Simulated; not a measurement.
# Pb2Pd2, r2SCAN with spin-orbit coupling: a self-consistent calculation at fixed positions

Program: an electronic-structure code (development build), plane waves with its own PAW datasets. The cell is a known structure type with other elements put in, then strained and with its atoms displaced. It was generated, and needn't be a real material.

## Input

Lengths are in Å, energies in eV and positions fractional. Keys for the starting density, mixing and convergence are left out.

```yaml
crystal:
  lattice:
    - [3.866452, -0.042526, 0.032768]
    - [-1.970055, 3.296004, -0.020114]
    - [0.045676, -0.006004, 5.526765]
  atoms:
    - { symbol: Pb, position: [0.331364, 0.673781, 0.238825] }
    - { symbol: Pb, position: [0.659027, 0.320552, 0.758978] }
    - { symbol: Pd, position: [0.008807, 0.010074, 0.998805], spin: 1, spin_axis: [0.00826, -0.00109, 0.99997] }
    - { symbol: Pd, position: [0.017497, 0.015561, 0.511138], spin: 1, spin_axis: [0.00826, -0.00109, 0.99997] }
kpoints:
  mp_grid: { grid: [6, 6, 3], shift: [0.5, 0.5, 0.5] }
magnetization:
  noncollinear: true
  spin_orbit: true
scf:
  occupations: { method: fermi_dirac }
hamiltonian:
  pseudopotentials: { kind: paw_fr }
  xc: r2scan
basis:
  ecutwfc: 500
```

## Result

- Free energy: -37731.1290 eV per cell, -9432.7823 eV per atom (its zero depends on the PAW datasets)
- Energy extrapolated to zero smearing: -37731.0986 eV per cell
- Valence electrons: 64
- k-points at the start of the run: 108
- Spin: spinor wavefunctions, with every site's spin moment under 0.01 μB

Electrons near each atom are the smooth valence density's integral over a sphere (radii in Å: Pb 1.40, Pd 1.40). The spheres may overlap, only waves up to 11 Å⁻¹ are summed, and the values aren't ionic charges.

| Atom | Electrons |
|---|---|
| Pb 1 | 12.44 |
| Pb 2 | 12.50 |
| Pd 3 | 17.91 |
| Pd 4 | 17.75 |

Long-wave Fourier components of the smooth valence density, as the integral over the cell of the density times exp(-iG·r), in electrons:

| h k l | d, Å | Re | Im |
|---|---|---|---|
| 0 0 1 | 5.526 | 1.46 | 1.23 |
| 1 -1 0 | 3.361 | 16.4 | -0.17 |
| 1 0 0 | 3.297 | 16.5 | -2.34 |
| 0 1 0 | 3.274 | 17.6 | -2.15 |
| 1 -1 1 | 2.892 | 11.7 | 1.34 |
| 1 -1 -1 | 2.852 | -12.4 | -0.71 |
| 1 0 1 | 2.848 | -12.4 | 1.01 |
| 0 1 -1 | 2.819 | -12.9 | -0.62 |
| 1 0 -1 | 2.815 | 11.5 | 0.01 |
| 0 1 1 | 2.814 | 12.3 | 1.54 |
| 0 0 2 | 2.763 | 8.14 | -1.56 |
| 1 -1 2 | 2.151 | 22.5 | -0.90 |
| 1 0 2 | 2.132 | 19.8 | -2.18 |
| 1 -1 -2 | 2.119 | 20.0 | 0.97 |

This state isn't known to be the ground state.
